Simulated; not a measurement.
# Ga2SiMn3Dy3, r2SCAN: a self-consistent calculation at fixed positions

Program: an electronic-structure code (development build), plane waves with its own PAW datasets. The cell is strained, with displaced atoms. It was generated, and needn't be a real material.

## Input

Lengths are in Å, energies in eV and positions fractional. Keys for the starting density, mixing and convergence are left out.

```yaml
crystal:
  lattice:
    - [7.001435, 0.05951, 0.178993]
    - [-3.449181, 6.065238, -0.003808]
    - [0.109276, 0.060406, 4.419611]
  atoms:
    - { symbol: Ga, position: [0.358846, 0.687381, 0.998307] }
    - { symbol: Ga, position: [0.675188, 0.312114, 0.96762] }
    - { symbol: Si, position: [0.010802, 0.02337, 0.502305] }
    - { symbol: Mn, position: [0.256659, 0.997673, 0.006063] }
    - { symbol: Mn, position: [0.766535, 0.748136, 0.962068] }
    - { symbol: Mn, position: [0.004056, 0.283045, 0.008335] }
    - { symbol: Dy, position: [0.565601, 0.99975, 0.487245] }
    - { symbol: Dy, position: [0.426321, 0.433977, 0.490546] }
    - { symbol: Dy, position: [0.989474, 0.575855, 0.459286] }
kpoints:
  mp_grid: { grid: [3, 3, 4], shift: [0.0, 0.0, 0.0] }
magnetization:
  spin_polarized: false
scf:
  occupations: { method: fermi_dirac }
  lower_state_search: standard
hamiltonian:
  pseudopotentials: { kind: paw }
  xc: r2scan
basis:
  ecutwfc: 500
```

## Result

- Free energy: -51768.3925 eV per cell, -5752.0436 eV per atom (its zero depends on the PAW datasets)
- Energy extrapolated to zero smearing: -51767.7831 eV per cell
- Valence electrons: 135
- k-points at the start of the run: 19
- Spin: not polarised

Electrons near each atom are the smooth valence density's integral over a sphere (radii in Å: Ga 1.40, Si 1.40, Mn 1.40, Dy 1.40). The spheres may overlap, only waves up to 11 Å⁻¹ are summed, and the values aren't ionic charges.

| Atom | Electrons |
|---|---|
| Ga 1 | 12.23 |
| Ga 2 | 12.27 |
| Si 3 | 3.08 |
| Mn 4 | 14.19 |
| Mn 5 | 14.13 |
| Mn 6 | 14.23 |
| Dy 7 | 17.83 |
| Dy 8 | 17.82 |
| Dy 9 | 17.83 |

Long-wave Fourier components of the smooth valence density, as its integral over the cell times exp(-iG·r), in electrons:

| h k l | d, Å | Re | Im |
|---|---|---|---|
| 1 0 0 | 6.108 | -9.55 | 1.12 |
| 0 1 0 | 6.093 | -9.41 | 1.03 |
| 1 -1 0 | 6.025 | -13.5 | -1.24 |
| 0 0 1 | 4.414 | 10.0 | -2.00 |
| 1 0 1 | 3.679 | 6.97 | -2.93 |
| 0 1 1 | 3.622 | 10.5 | 1.61 |
| 1 -1 1 | 3.612 | 6.58 | 5.32 |
| 1 1 0 | 3.537 | -10.2 | -1.92 |
| 0 1 -1 | 3.529 | 10.9 | -1.76 |
| 1 -1 -1 | 3.511 | 5.41 | -4.23 |
| 2 -1 0 | 3.497 | -3.97 | -5.80 |
| 1 -2 0 | 3.488 | -10.5 | -6.25 |
| 1 0 -1 | 3.484 | 16.0 | 3.21 |
| 2 0 0 | 3.054 | 12.5 | 6.51 |

This state isn't known to be the ground state.
